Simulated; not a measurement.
# SmN, r2SCAN +U with spin-orbit coupling: a self-consistent calculation at fixed positions

Program: an electronic-structure code (development build), plane waves with its own PAW datasets. The cell is a known structure type with other elements put in, at an estimated volume, with no exact symmetry. It was generated, and needn't be a real material.

## Input

Lengths are in Å, energies in eV and positions fractional. Keys for the starting density, mixing and convergence are left out.

```yaml
crystal:
  lattice:
    - [0.0, 2.45575551, 2.45575551]
    - [2.45575551, 0.0, 2.45575551]
    - [2.45575551, 2.45575551, 0.0]
  atoms:
    - { symbol: Sm, position: [0.031301847, 0.965403431, 0.010433517] }
    - { symbol: "N", position: [0.473882466, 0.493879095, 0.515164123] }
kpoints:
  mp_grid: { grid: [6, 6, 6], shift: [0.0, 0.0, 0.0] }
magnetization:
  noncollinear: true
  spin_orbit: true
scf:
  occupations: { method: fermi_dirac }
hamiltonian:
  pseudopotentials: { kind: paw_fr }
  xc: r2scan
  hubbard:
    projectors: all-electron-ortho-atomic
    sites: [{ species: Sm, l: f, u_eff: 6.81 }]
basis:
  ecutwfc: 500
```

## Result

- Free energy: -8621.4944 eV per cell, -4310.7472 eV per atom (its zero depends on the PAW datasets)
- Energy extrapolated to zero smearing: -8621.4474 eV per cell
- Valence electrons: 21
- k-points at the start of the run: 112
- Spin: spinor wavefunctions, with every site's spin moment under 0.01 μB

Electrons near each atom are the smooth valence density's integral over a sphere (radii in Å: Sm 1.40, N 1.02). The spheres may overlap, only waves up to 11 Å⁻¹ are summed, and the values aren't ionic charges.

| Atom | Electrons |
|---|---|
| Sm 1 | 13.88 |
| N 2 | 4.89 |

Eigenvalues of the Hubbard occupation matrices (spin and orbital together):

- Sm 1 4f: 0.00 0.00 0.01 0.01 0.01 0.01 0.01 0.01 0.61 0.61 0.99 0.99 0.99 0.99

Long-wave Fourier components of the smooth valence density, as the integral over the cell of the density times exp(-iG·r), in electrons:

| h k l | d, Å | Re | Im |
|---|---|---|---|
| 0 0 1 | 2.836 | 4.83 | -0.23 |
| 0 1 0 | 2.836 | 4.64 | 1.65 |
| 1 0 0 | 2.836 | 4.72 | -2.17 |
| 1 1 1 | 2.836 | 4.84 | -0.74 |
| 0 1 1 | 2.456 | 9.74 | 0.87 |
| 1 0 1 | 2.456 | 9.64 | -1.58 |
| 1 1 0 | 2.456 | 9.77 | 0.74 |
| 1 2 1 | 1.736 | 5.17 | 0.86 |
| 2 1 1 | 1.736 | 5.11 | -0.50 |
| 0 1 -1 | 1.736 | 5.12 | 1.26 |
| 1 0 -1 | 1.736 | 5.16 | -0.10 |
| 1 1 2 | 1.736 | 5.27 | -0.40 |
| 1 -1 0 | 1.736 | 4.95 | -1.33 |
| 0 1 2 | 1.481 | 1.57 | 0.38 |

A later search on this cell and these settings reached a lower state, so the state above isn't the ground state. An open f shell has many self-consistent states, and a run often ends in a higher one.
